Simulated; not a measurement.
# V8Zr4, r2SCAN: a self-consistent calculation at fixed positions

Program: an electronic-structure code (development build), plane waves with its own PAW datasets. The cell is disordered. It was generated, and needn't be a real material.

## Input

Lengths are in Å, energies in eV and positions fractional. Keys for the starting density, mixing and convergence are left out.

```yaml
crystal:
  lattice:
    - [5.833011, -0.097084, 0.875107]
    - [0.583032, 6.404796, 0.293499]
    - [0.04056, -0.627186, 5.595819]
  atoms:
    - { symbol: V, position: [0.72702, 0.873885, 0.829935] }
    - { symbol: V, position: [0.806699, 0.251132, 0.76164] }
    - { symbol: V, position: [0.197162, 0.044083, 0.629811] }
    - { symbol: V, position: [0.22532, 0.381351, 0.428392] }
    - { symbol: V, position: [0.609831, 0.940755, 0.42375] }
    - { symbol: V, position: [0.638734, 0.27487, 0.208771] }
    - { symbol: V, position: [0.130267, 0.682235, 0.750491] }
    - { symbol: V, position: [0.008006, 0.03492, 0.071114] }
    - { symbol: Zr, position: [0.271147, 0.342606, 0.950839] }
    - { symbol: Zr, position: [0.573049, 0.560846, 0.584746] }
    - { symbol: Zr, position: [0.271533, 0.754045, 0.257738] }
    - { symbol: Zr, position: [0.855373, 0.620322, 0.153935] }
kpoints:
  mp_grid: { grid: [3, 3, 3], shift: [0.0, 0.5, 0.0] }
magnetization:
  spin_polarized: false
scf:
  occupations: { method: fermi_dirac }
  lower_state_search: "off"
hamiltonian:
  pseudopotentials: { kind: paw }
  xc: r2scan
basis:
  ecutwfc: 500
```

## Result

- Free energy: -40107.6254 eV per cell, -3342.3021 eV per atom (its zero depends on the PAW datasets)
- Energy extrapolated to zero smearing: -40107.3548 eV per cell
- Valence electrons: 152
- k-points at the start of the run: 14
- Spin: not polarised

Electrons near each atom are the smooth valence density's integral over a sphere (radii in Å: V 1.40, Zr 1.40). The spheres may overlap, only waves up to 11 Å⁻¹ are summed, and the values aren't ionic charges.

| Atom | Electrons |
|---|---|
| V 1 | 12.29 |
| V 2 | 12.19 |
| V 3 | 12.44 |
| V 4 | 12.41 |
| V 5 | 12.36 |
| V 6 | 12.38 |
| V 7 | 12.50 |
| V 8 | 12.37 |
| Zr 9 | 10.35 |
| Zr 10 | 10.49 |
| Zr 11 | 10.35 |
| Zr 12 | 10.42 |

Long-wave Fourier components of the smooth valence density, as its integral over the cell times exp(-iG·r), in electrons:

| h k l | d, Å | Re | Im |
|---|---|---|---|
| 0 1 0 | 6.397 | 4.32 | -1.24 |
| 1 0 0 | 5.802 | 5.51 | -0.33 |
| 0 0 1 | 5.545 | -2.72 | 5.07 |
| 1 1 0 | 4.508 | 6.13 | 10.8 |
| 1 0 1 | 4.380 | 19.0 | 20.0 |
| 0 1 -1 | 4.363 | 4.57 | -8.36 |
| 1 -1 0 | 4.115 | 4.92 | 7.13 |
| 0 1 1 | 4.036 | 0.21 | 1.50 |
| 1 0 -1 | 3.718 | 17.2 | 0.65 |
| 1 1 1 | 3.626 | 11.2 | 9.94 |
| 1 -1 1 | 3.602 | -0.74 | -1.15 |
| 1 1 -1 | 3.382 | 4.56 | 6.90 |
| 0 2 0 | 3.199 | -4.30 | 6.59 |
| 1 -1 -1 | 3.070 | 9.59 | -9.82 |

This state isn't known to be the ground state.
